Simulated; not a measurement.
# Ga2Sc3S8NaSe, PBE: a self-consistent calculation at fixed positions

Program: an electronic-structure code (development build), plane waves with its own PAW datasets. The cell is a crystal's, with a point defect. It was generated, and needn't be a real material.

## Input

Lengths are in Å, energies in eV and positions fractional. Keys for the starting density, mixing and convergence are left out.

```yaml
crystal:
  lattice:
    - [3.976816, 6.602511, -0.180244]
    - [-4.005166, 6.618879, -0.103007]
    - [-0.061863, -0.130983, 6.201672]
  atoms:
    - { symbol: Ga, position: [0.686868, 0.648512, 0.39378] }
    - { symbol: Ga, position: [0.345027, 0.311834, 0.581477] }
    - { symbol: Sc, position: [0.513815, 0.495683, 0.021552] }
    - { symbol: Sc, position: [0.021852, 0.48679, 0.019237] }
    - { symbol: Sc, position: [0.518126, 0.995884, 0.00076] }
    - { symbol: S, position: [0.660038, 0.68487, 0.754259] }
    - { symbol: S, position: [0.305323, 0.345797, 0.270196] }
    - { symbol: S, position: [0.388241, 0.795125, 0.272599] }
    - { symbol: S, position: [0.830712, 0.313342, 0.215516] }
    - { symbol: S, position: [0.827962, 0.780836, 0.240331] }
    - { symbol: S, position: [0.155773, 0.19102, 0.764464] }
    - { symbol: S, position: [0.173026, 0.656089, 0.715875] }
    - { symbol: S, position: [0.609207, 0.198743, 0.769146] }
    - { symbol: Na, position: [0.008397, 0.99658, 0.461123] }
    - { symbol: Se, position: [0.99253, 0.999352, 0.009015] }
kpoints:
  mp_grid: { grid: [3, 3, 3], shift: [0.0, 0.5, 0.0] }
magnetization:
  spin_polarized: true
scf:
  occupations: { method: fermi_dirac }
hamiltonian:
  pseudopotentials: { kind: paw }
  xc: pbe
total_charge: -1
basis:
  ecutwfc: 420
```

## Result

- Free energy: -28152.4996 eV per cell, -1876.8333 eV per atom (its zero depends on the PAW datasets)
- Energy extrapolated to zero smearing: -28152.4081 eV per cell
- Valence electrons: 133
- k-points at the start of the run: 14
- Spin: collinear, with every site's spin moment under 0.01 μB

Electrons near each atom are the smooth valence density's integral over a sphere (radii in Å: Ga 1.40, Sc 1.40, S 1.32, Na 1.40, Se 1.40). The spheres may overlap, only waves up to 11 Å⁻¹ are summed, and the values aren't ionic charges.

| Atom | Electrons |
|---|---|
| Ga 1 | 12.70 |
| Ga 2 | 12.84 |
| Sc 3 | 9.52 |
| Sc 4 | 9.55 |
| Sc 5 | 9.44 |
| S 6 | 5.39 |
| S 7 | 5.72 |
| S 8 | 5.48 |
| S 9 | 5.42 |
| S 10 | 5.60 |
| S 11 | 5.36 |
| S 12 | 5.25 |
| S 13 | 5.57 |
| Na 14 | 8.32 |
| Se 15 | 14.92 |

Long-wave Fourier components of the smooth valence density, as its integral over the cell times exp(-iG·r), in electrons:

| h k l | d, Å | Re | Im |
|---|---|---|---|
| 0 1 0 | 6.846 | -2.00 | -1.54 |
| 1 0 0 | 6.817 | 0.04 | 1.57 |
| 1 1 0 | 6.606 | -2.27 | 0.46 |
| 0 0 1 | 6.197 | 15.1 | -6.50 |
| 1 0 -1 | 4.677 | -5.36 | 7.92 |
| 1 1 -1 | 4.619 | 19.1 | 1.94 |
| 0 1 -1 | 4.606 | -4.71 | -3.45 |
| 0 1 1 | 4.582 | 18.9 | 1.15 |
| 1 0 1 | 4.499 | 18.8 | 0.93 |
| 1 1 1 | 4.426 | -4.69 | -2.20 |
| 1 -1 0 | 3.990 | 33.5 | -0.53 |
| 1 2 0 | 3.864 | 33.3 | 1.49 |
| 2 1 0 | 3.848 | 33.2 | -0.04 |
| 0 2 0 | 3.423 | 12.0 | -1.31 |

This state isn't known to be the ground state.
